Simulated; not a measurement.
# WPt2, PBE with spin-orbit coupling: a self-consistent calculation at fixed positions

Program: an electronic-structure code (development build), plane waves with its own PAW datasets. The cell is a known structure type with other elements put in, at an estimated volume. It was generated, and needn't be a real material.

## Input

Lengths are in Å, energies in eV and positions fractional. Keys for the starting density, mixing and convergence are left out.

```yaml
crystal:
  lattice:
    - [0.0, 0.0, 3.928911]
    - [2.757764, 0.0, 0.0]
    - [1.378882, 4.133636, -1.964455]
  atoms:
    - { symbol: W, position: [0.0, 0.0, 0.0] }
    - { symbol: Pt, position: [0.353, 0.647, 0.706] }
    - { symbol: Pt, position: [0.647, 0.353, 0.294] }
kpoints:
  mp_grid: { grid: [5, 7, 4], shift: [0.5, 0.5, 0.5] }
magnetization:
  noncollinear: true
  spin_orbit: true
scf:
  occupations: { method: fermi_dirac }
hamiltonian:
  pseudopotentials: { kind: paw_fr }
  xc: pbe
basis:
  ecutwfc: 420
```

## Result

- Free energy: -35525.1076 eV per cell, -11841.7025 eV per atom (its zero depends on the PAW datasets)
- Energy extrapolated to zero smearing: -35525.0873 eV per cell
- Valence electrons: 50
- k-points at the start of the run: 70
- Spin: spinor wavefunctions, with every site's spin moment under 0.01 μB

Electrons near each atom are the smooth valence density's integral over a sphere (radii in Å: W 1.40, Pt 1.40). The spheres may overlap, only waves up to 11 Å⁻¹ are summed, and the values aren't ionic charges.

| Atom | Electrons |
|---|---|
| W 1 | 12.66 |
| Pt 2 | 17.36 |
| Pt 3 | 17.36 |

Long-wave Fourier components of the smooth valence density, as its integral over the cell times exp(-iG·r), in electrons:

| h k l | d, Å | Re | Im |
|---|---|---|---|
| 0 0 1 | 4.134 | 2.34 | 0.00 |
| 1 0 0 | 3.549 | -6.29 | 0.00 |
| 1 0 -1 | 3.549 | -6.29 | 0.00 |
| 0 1 0 | 2.616 | -5.24 | 0.00 |
| 0 1 1 | 2.616 | -5.24 | 0.00 |
| 1 1 0 | 2.257 | 20.2 | 0.00 |
| 1 -1 -1 | 2.257 | 20.2 | 0.00 |
| 1 0 1 | 2.256 | 19.2 | 0.00 |
| 1 0 -2 | 2.256 | 19.2 | 0.00 |
| 0 0 2 | 2.067 | -7.31 | 0.00 |
| 1 1 1 | 1.981 | 0.40 | 0.00 |
| 1 1 -1 | 1.981 | 0.40 | 0.00 |
| 1 -1 0 | 1.981 | 0.40 | 0.00 |
| 1 -1 -2 | 1.981 | 0.40 | 0.00 |

This state isn't known to be the ground state.
